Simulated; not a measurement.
# Zn2Te2N4H8, r2SCAN: a self-consistent calculation at fixed positions

Program: an electronic-structure code (development build), plane waves with its own PAW datasets. The cell matches entry 4113794 of the Crystallography Open Database, at 1.015 times its volume per atom.

## Input

Lengths are in Å, energies in eV and positions fractional. Keys for the starting density, mixing and convergence are left out.

```yaml
crystal:
  lattice:
    - [4.24325443, 0.0, 0.0]
    - [0.0, 6.94013597, 0.0]
    - [-1.13904176, 0.0, 7.25059643]
  atoms:
    - { symbol: Zn, position: [0.7668, 0.9555, 0.5505] }
    - { symbol: Zn, position: [0.2332, 0.4555, 0.4495] }
    - { symbol: Te, position: [0.78305, 0.3284, 0.62736] }
    - { symbol: Te, position: [0.21695, 0.8284, 0.37264] }
    - { symbol: "N", position: [0.831, 0.836, 0.8168] }
    - { symbol: "N", position: [0.169, 0.336, 0.1832] }
    - { symbol: H, position: [0.8142, 0.7061, 0.8068] }
    - { symbol: H, position: [0.1858, 0.2061, 0.1932] }
    - { symbol: H, position: [0.0315, 0.8628, 0.8731] }
    - { symbol: H, position: [0.9685, 0.3628, 0.1269] }
    - { symbol: "N", position: [0.606, 0.904, 0.9323] }
    - { symbol: "N", position: [0.394, 0.404, 0.0677] }
    - { symbol: H, position: [0.602, 0.0404, 0.9186] }
    - { symbol: H, position: [0.398, 0.5404, 0.0814] }
    - { symbol: H, position: [0.7532, 0.8815, 0.0581] }
    - { symbol: H, position: [0.2468, 0.3815, 0.9419] }
kpoints:
  mp_grid: { grid: [4, 3, 3], shift: [0.5, 0.5, 0.5] }
magnetization:
  spin_polarized: false
scf:
  occupations: { method: fermi_dirac }
  lower_state_search: "off"
hamiltonian:
  pseudopotentials: { kind: paw }
  xc: r2scan
basis:
  ecutwfc: 500
```

## Result

- Free energy: -22309.5986 eV per cell, -1394.3499 eV per atom (its zero depends on the PAW datasets)
- Energy extrapolated to zero smearing: -22309.5986 eV per cell
- Valence electrons: 84
- k-points at the start of the run: 12
- Spin: not polarised

Electrons near each atom are the smooth valence density's integral over a sphere (radii in Å: Zn 1.40, Te 1.40, N 1.02, H 0.66). The spheres may overlap, only waves up to 11 Å⁻¹ are summed, and the values aren't ionic charges.

| Atom | Electrons |
|---|---|
| Zn 1 | 11.30 |
| Zn 2 | 11.30 |
| Te 3 | 14.24 |
| Te 4 | 14.24 |
| N 5 | 5.76 |
| N 6 | 5.76 |
| H 7 | 1.21 |
| H 8 | 1.21 |
| H 9 | 1.21 |
| H 10 | 1.21 |
| N 11 | 5.52 |
| N 12 | 5.52 |
| H 13 | 1.11 |
| H 14 | 1.11 |
| H 15 | 0.93 |
| H 16 | 0.93 |

Long-wave Fourier components of the smooth valence density, as its integral over the cell times exp(-iG·r), in electrons:

| h k l | d, Å | Re | Im |
|---|---|---|---|
| 0 0 1 | 7.251 | -24.0 | 0.00 |
| 0 1 1 | 5.014 | 4.12 | 5.07 |
| 0 1 -1 | 5.014 | -4.12 | -5.07 |
| 1 0 0 | 4.192 | 5.26 | 0.00 |
| 1 0 -1 | 3.901 | 21.9 | 0.00 |
| 0 0 2 | 3.625 | 14.8 | 0.00 |
| 1 1 0 | 3.588 | 3.81 | 16.0 |
| 1 -1 0 | 3.588 | -3.81 | 16.0 |
| 0 2 0 | 3.470 | 2.63 | 42.4 |
| 1 0 1 | 3.407 | -37.4 | 0.00 |
| 1 1 -1 | 3.401 | -13.1 | -2.39 |
| 1 -1 -1 | 3.401 | 13.1 | -2.39 |
| 0 1 2 | 3.213 | -23.2 | 7.57 |
| 0 1 -2 | 3.213 | 23.2 | -7.57 |

This state isn't known to be the ground state.
